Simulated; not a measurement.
# SnCoS4Cu2, PBE: a self-consistent calculation at fixed positions

Program: an electronic-structure code (development build), plane waves with its own PAW datasets. The cell is strained, with displaced atoms. It was generated, and needn't be a real material.

## Input

Lengths are in Å, energies in eV and positions fractional. Keys for the starting density, mixing and convergence are left out.

```yaml
crystal:
  lattice:
    - [0.119002, 5.501361, -0.028023]
    - [5.276514, 0.119002, -0.101511]
    - [2.799249, 2.838198, -5.507483]
  atoms:
    - { symbol: Sn, position: [0.510052, 0.526702, 0.998652] }
    - { symbol: Co, position: [0.988935, 0.96741, 0.004498] }
    - { symbol: S, position: [0.409737, 0.392454, 0.71177] }
    - { symbol: S, position: [0.634664, 0.116925, 0.247383] }
    - { symbol: S, position: [0.876194, 0.904065, 0.728329] }
    - { symbol: S, position: [0.134122, 0.65267, 0.24372] }
    - { symbol: Cu, position: [0.732164, 0.251467, 0.513398] }
    - { symbol: Cu, position: [0.235522, 0.734474, 0.521134] }
kpoints:
  mp_grid: { grid: [4, 4, 4], shift: [0.5, 0.5, 0.5] }
magnetization:
  spin_polarized: false
scf:
  occupations: { method: fermi_dirac }
  lower_state_search: "off"
hamiltonian:
  pseudopotentials: { kind: paw }
  xc: pbe
basis:
  ecutwfc: 420
```

## Result

- Free energy: -28009.7944 eV per cell, -3501.2243 eV per atom (its zero depends on the PAW datasets)
- Energy extrapolated to zero smearing: -28009.6509 eV per cell
- Valence electrons: 93
- k-points at the start of the run: 32
- Spin: not polarised

Electrons near each atom are the smooth valence density's integral over a sphere (radii in Å: Sn 1.40, Co 1.39, S 1.32, Cu 1.40). The spheres may overlap, only waves up to 11 Å⁻¹ are summed, and the values aren't ionic charges.

| Atom | Electrons |
|---|---|
| Sn 1 | 12.47 |
| Co 2 | 16.56 |
| S 3 | 5.54 |
| S 4 | 5.40 |
| S 5 | 5.57 |
| S 6 | 5.52 |
| Cu 7 | 18.95 |
| Cu 8 | 18.73 |

Long-wave Fourier components of the smooth valence density, as its integral over the cell times exp(-iG·r), in electrons:

| h k l | d, Å | Re | Im |
|---|---|---|---|
| 0 0 1 | 5.440 | -9.18 | 3.24 |
| 1 0 1 | 4.924 | 5.02 | 0.75 |
| 1 0 0 | 4.889 | 3.08 | 2.41 |
| 0 1 1 | 4.814 | 6.08 | 4.16 |
| 0 1 0 | 4.674 | 3.04 | 5.08 |
| 1 1 1 | 3.890 | -9.04 | -0.09 |
| 1 -1 0 | 3.723 | -8.48 | -2.48 |
| 1 1 2 | 3.217 | 51.3 | -12.8 |
| 1 1 0 | 3.115 | 51.7 | 16.7 |
| 1 -1 -1 | 3.102 | 49.1 | -6.55 |
| 1 -1 1 | 3.044 | 48.4 | 7.87 |
| 0 1 2 | 3.041 | 3.33 | 3.17 |
| 1 0 2 | 3.040 | 2.69 | 0.61 |
| 1 0 -1 | 3.015 | 4.91 | 2.10 |

This state isn't known to be the ground state.
